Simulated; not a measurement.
# Fe2O6Ba2, r2SCAN: a self-consistent calculation at fixed positions

Program: an electronic-structure code (development build), plane waves with its own PAW datasets. The cell matches entry 4124844 of the Crystallography Open Database, at 0.993 times its volume per atom.

## Input

Lengths are in Å, energies in eV and positions fractional. Keys for the starting density, mixing and convergence are left out.

```yaml
crystal:
  lattice:
    - [4.01058712, 0.0, 4.01058712]
    - [0.0, 4.01058712, 0.0]
    - [4.01058712, 0.0, -4.01058712]
  atoms:
    - { symbol: Fe, position: [0.0, 0.5, 0.5] }
    - { symbol: Fe, position: [0.5, 0.5, 0.0] }
    - { symbol: O, position: [0.25, 0.5, 0.25] }
    - { symbol: O, position: [0.75, 0.5, 0.75] }
    - { symbol: O, position: [0.25, 0.5, 0.75] }
    - { symbol: O, position: [0.75, 0.5, 0.25] }
    - { symbol: O, position: [0.0, 0.0, 0.5] }
    - { symbol: O, position: [0.5, 0.0, 0.0] }
    - { symbol: Ba, position: [0.0, 0.0, 0.0] }
    - { symbol: Ba, position: [0.5, 0.0, 0.5] }
kpoints:
  mp_grid: { grid: [3, 5, 3], shift: [0.0, 0.0, 0.0] }
magnetization:
  spin_polarized: true
scf:
  occupations: { method: fermi_dirac }
hamiltonian:
  pseudopotentials: { kind: paw }
  xc: r2scan
basis:
  ecutwfc: 500
```

## Result

- Free energy: -24318.3915 eV per cell, -2431.8392 eV per atom (its zero depends on the PAW datasets)
- Energy extrapolated to zero smearing: -24318.3594 eV per cell
- Valence electrons: 88
- k-points at the start of the run: 9
- Spin: collinear
- Total spin moment of the cell: about 8.1 μB

Electrons near each atom are the smooth valence density's integral over a sphere (radii in Å: Fe 1.40, O 0.95, Ba 1.40). The spheres may overlap, only waves up to 11 Å⁻¹ are summed, and the values aren't ionic charges. The spin moments are the program's own, from other spheres that don't overlap.

| Atom | Electrons | Spin moment, μB |
|---|---|---|
| Fe 1 | 15.84 | 3.38 |
| Fe 2 | 15.84 | 3.38 |
| O 3 | 5.65 | 0.14 |
| O 4 | 5.65 | 0.14 |
| O 5 | 5.65 | 0.14 |
| O 6 | 5.65 | 0.14 |
| O 7 | 5.65 | 0.13 |
| O 8 | 5.65 | 0.13 |
| Ba 9 | 7.40 | 0.01 |
| Ba 10 | 7.40 | 0.01 |

Long-wave Fourier components of the smooth valence density, as its integral over the cell times exp(-iG·r), in electrons:

| h k l | d, Å | Re | Im |
|---|---|---|---|
| 0 1 0 | 4.011 | -25.2 | 0.00 |
| 1 0 1 | 4.011 | -25.2 | 0.00 |
| 1 0 -1 | 4.011 | -25.2 | 0.00 |
| 0 0 2 | 2.836 | 19.0 | 0.00 |
| 1 1 1 | 2.836 | 19.0 | 0.00 |
| 1 1 -1 | 2.836 | 19.0 | 0.00 |
| 1 -1 1 | 2.836 | 19.0 | 0.00 |
| 1 -1 -1 | 2.836 | 19.0 | 0.00 |
| 2 0 0 | 2.836 | 19.0 | 0.00 |
| 0 1 2 | 2.316 | 6.47 | 0.00 |
| 0 1 -2 | 2.316 | 6.47 | 0.00 |
| 2 1 0 | 2.316 | 6.47 | 0.00 |
| 2 -1 0 | 2.316 | 6.47 | 0.00 |
| 0 2 0 | 2.005 | 36.7 | 0.00 |

This state isn't known to be the ground state.
